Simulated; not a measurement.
# GdBiH6, r2SCAN +U: a self-consistent calculation at fixed positions

Program: an electronic-structure code (development build), plane waves with its own PAW datasets. The cell is a known structure type with other elements put in, at an estimated volume. It was generated, and needn't be a real material.

## Input

Lengths are in Å, energies in eV and positions fractional. Keys for the starting density, mixing and convergence are left out.

```yaml
crystal:
  lattice:
    - [5.00914444, 0.0, 0.0]
    - [-2.50457271, 4.33804868, 0.0]
    - [0.0, -2.89202982, 4.50864579]
  atoms:
    - { symbol: Gd, position: [0.5, 0.0, 0.5] }
    - { symbol: Bi, position: [0.0, 0.0, 0.0] }
    - { symbol: H, position: [0.399, 0.214, 0.24] }
    - { symbol: H, position: [0.026, 0.425, 0.24] }
    - { symbol: H, position: [0.815, 0.841, 0.24] }
    - { symbol: H, position: [0.601, 0.786, 0.76] }
    - { symbol: H, position: [0.974, 0.575, 0.76] }
    - { symbol: H, position: [0.185, 0.159, 0.76] }
kpoints:
  mp_grid: { grid: [4, 5, 4], shift: [0.0, 0.5, 0.0] }
magnetization:
  spin_polarized: true
scf:
  occupations: { method: fermi_dirac, width: 0.1086 }
hamiltonian:
  pseudopotentials: { kind: paw }
  xc: r2scan
  hubbard:
    projectors: all-electron-ortho-atomic
    sites: [{ species: Gd, l: f, u: 7.07, j: 0.65 }]
basis:
  ecutwfc: 500
```

## Result

- Free energy: -21848.7635 eV per cell, -2731.0954 eV per atom (its zero depends on the PAW datasets)
- Energy extrapolated to zero smearing: -21848.7199 eV per cell
- Valence electrons: 39
- k-points at the start of the run: 42
- Spin: collinear
- Total spin moment of the cell: about 7.6 μB

Electrons near each atom are the smooth valence density's integral over a sphere (radii in Å: Gd 1.40, Bi 1.40, H 0.66). The spheres may overlap, only waves up to 11 Å⁻¹ are summed, and the values aren't ionic charges. The spin moments are the program's own, from other spheres that don't overlap.

| Atom | Electrons | Spin moment, μB |
|---|---|---|
| Gd 1 | 15.59 | 7.02 |
| Bi 2 | 13.22 | 0.01 |
| H 3 | 0.70 | 0.00 |
| H 4 | 0.70 | 0.00 |
| H 5 | 0.69 | 0.00 |
| H 6 | 0.70 | 0.00 |
| H 7 | 0.70 | 0.00 |
| H 8 | 0.69 | 0.00 |

Eigenvalues of the Hubbard occupation matrices (spin up; spin down):

- Gd 1 4f: 1.00 1.00 1.00 1.00 1.00 1.00 1.00; 0.00 0.00 0.00 0.00 0.00 0.00 0.01

Long-wave Fourier components of the smooth valence density, as its integral over the cell times exp(-iG·r), in electrons:

| h k l | d, Å | Re | Im |
|---|---|---|---|
| 0 0 1 | 4.509 | -2.37 | 0.00 |
| 1 0 0 | 4.131 | -1.56 | 0.00 |
| 0 1 -1 | 4.131 | -1.56 | 0.00 |
| 1 -1 0 | 4.131 | -1.56 | 0.00 |
| 0 1 0 | 3.651 | 21.1 | 0.00 |
| 1 0 -1 | 3.651 | 21.1 | 0.00 |
| 1 -1 1 | 3.651 | 21.1 | 0.00 |
| 0 1 -2 | 2.667 | 16.6 | 0.00 |
| 1 0 1 | 2.667 | 16.6 | 0.00 |
| 1 -1 -1 | 2.667 | 16.6 | 0.00 |
| 1 1 -1 | 2.505 | 13.4 | 0.00 |
| 2 -1 0 | 2.505 | 13.4 | 0.00 |
| 1 -2 1 | 2.505 | 13.4 | 0.00 |
| 0 1 1 | 2.295 | -2.97 | 0.00 |

This state isn't known to be the ground state.
